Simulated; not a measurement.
# Si2Zr2Se2, PBE: a self-consistent calculation at fixed positions

Program: an electronic-structure code (development build), plane waves with its own PAW datasets. The cell is a known structure type with other elements put in, at an estimated volume. It was generated, and needn't be a real material.

## Input

Lengths are in Å, energies in eV and positions fractional. Keys for the starting density, mixing and convergence are left out.

```yaml
crystal:
  lattice:
    - [3.612361, 0.0, 0.0]
    - [0.0, 3.612361, 0.0]
    - [0.0, 0.0, 8.066626]
  atoms:
    - { symbol: Si, position: [0.0, 0.0, 0.0] }
    - { symbol: Si, position: [0.5, 0.5, 0.0] }
    - { symbol: Zr, position: [0.0, 0.5, 0.268] }
    - { symbol: Zr, position: [0.5, 0.0, 0.732] }
    - { symbol: Se, position: [0.0, 0.5, 0.618] }
    - { symbol: Se, position: [0.5, 0.0, 0.382] }
kpoints:
  mp_grid: { grid: [5, 5, 3], shift: [0.5, 0.5, 0.0] }
magnetization:
  spin_polarized: false
scf:
  occupations: { method: fermi_dirac }
  lower_state_search: "off"
hamiltonian:
  pseudopotentials: { kind: paw }
  xc: pbe
basis:
  ecutwfc: 420
```

## Result

- Free energy: -20583.7429 eV per cell, -3430.6238 eV per atom (its zero depends on the PAW datasets)
- Energy extrapolated to zero smearing: -20583.7161 eV per cell
- Valence electrons: 64
- k-points at the start of the run: 12
- Spin: not polarised

Electrons near each atom are the smooth valence density's integral over a sphere (radii in Å: Si 1.40, Zr 1.40, Se 1.40). The spheres may overlap, only waves up to 11 Å⁻¹ are summed, and the values aren't ionic charges.

| Atom | Electrons |
|---|---|
| Si 1 | 3.53 |
| Si 2 | 3.53 |
| Zr 3 | 10.16 |
| Zr 4 | 10.16 |
| Se 5 | 15.31 |
| Se 6 | 15.31 |

Long-wave Fourier components of the smooth valence density, as its integral over the cell times exp(-iG·r), in electrons:

| h k l | d, Å | Re | Im |
|---|---|---|---|
| 0 0 1 | 8.067 | -17.8 | 0.00 |
| 0 0 2 | 4.033 | -9.10 | 0.00 |
| 0 1 1 | 3.297 | 0.00 | -2.53 |
| 0 1 -1 | 3.297 | 0.00 | 2.53 |
| 1 0 1 | 3.297 | 0.00 | 2.53 |
| 1 0 -1 | 3.297 | 0.00 | -2.53 |
| 0 1 2 | 2.691 | 0.00 | 17.9 |
| 0 1 -2 | 2.691 | 0.00 | -17.9 |
| 1 0 2 | 2.691 | 0.00 | -17.9 |
| 1 0 -2 | 2.691 | 0.00 | 17.9 |
| 0 0 3 | 2.689 | 17.0 | 0.00 |
| 1 1 0 | 2.554 | -27.8 | 0.00 |
| 1 -1 0 | 2.554 | -27.8 | 0.00 |
| 1 1 1 | 2.435 | 15.8 | 0.00 |

This state isn't known to be the ground state.
